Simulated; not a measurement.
# HCl, a composed functional: a self-consistent calculation at fixed positions

Program: an electronic-structure code (development build), plane waves with its own PAW datasets. The cell matches entry 1010388 of the Crystallography Open Database, at 1.001 times its volume per atom.

## Input

Lengths are in Å, energies in eV and positions fractional. Keys for the starting density, mixing and convergence are left out.

```yaml
crystal:
  lattice:
    - [0.0, 2.67607438, 2.85614667]
    - [2.51601011, 0.0, 2.85614667]
    - [2.51601011, 2.67607438, 0.0]
  atoms:
    - { symbol: H, position: [0.0, 0.0, 0.0] }
    - { symbol: Cl, position: [0.5, 0.5, 0.5] }
kpoints:
  mp_grid: { grid: [6, 6, 6], shift: [0.5, 0.5, 0.0] }
magnetization:
  spin_polarized: false
scf:
  occupations: { method: fermi_dirac }
  lower_state_search: "off"
hamiltonian:
  pseudopotentials: { kind: paw }
  xc: { exchange: r2scan, correlation: pbe }
basis:
  ecutwfc: 500
```

## Result

- Free energy: -1097.2419 eV per cell, -548.6210 eV per atom (its zero depends on the PAW datasets)
- Energy extrapolated to zero smearing: -1097.2371 eV per cell
- Valence electrons: 8
- k-points at the start of the run: 42
- Spin: not polarised

Electrons near each atom are the smooth valence density's integral over a sphere (radii in Å: H 0.66, Cl 1.28). The spheres may overlap, only waves up to 11 Å⁻¹ are summed, and the values aren't ionic charges.

| Atom | Electrons |
|---|---|
| H 1 | 0.27 |
| Cl 2 | 5.99 |

Long-wave Fourier components of the smooth valence density, as its integral over the cell times exp(-iG·r), in electrons:

| h k l | d, Å | Re | Im |
|---|---|---|---|
| 0 0 1 | 3.085 | -3.19 | 0.00 |
| 0 1 0 | 3.085 | -3.19 | 0.00 |
| 1 0 0 | 3.085 | -3.19 | 0.00 |
| 1 1 1 | 3.085 | -3.19 | 0.00 |
| 1 1 0 | 2.856 | 3.51 | 0.00 |
| 1 0 1 | 2.676 | 3.16 | 0.00 |
| 0 1 1 | 2.516 | 2.84 | 0.00 |
| 0 1 -1 | 1.953 | 1.39 | 0.00 |
| 2 1 1 | 1.953 | 1.39 | 0.00 |
| 1 2 1 | 1.888 | 1.24 | 0.00 |
| 1 0 -1 | 1.888 | 1.24 | 0.00 |
| 1 1 2 | 1.833 | 1.11 | 0.00 |
| 1 -1 0 | 1.833 | 1.11 | 0.00 |
| 1 1 -1 | 1.690 | -0.45 | 0.00 |

This state isn't known to be the ground state.
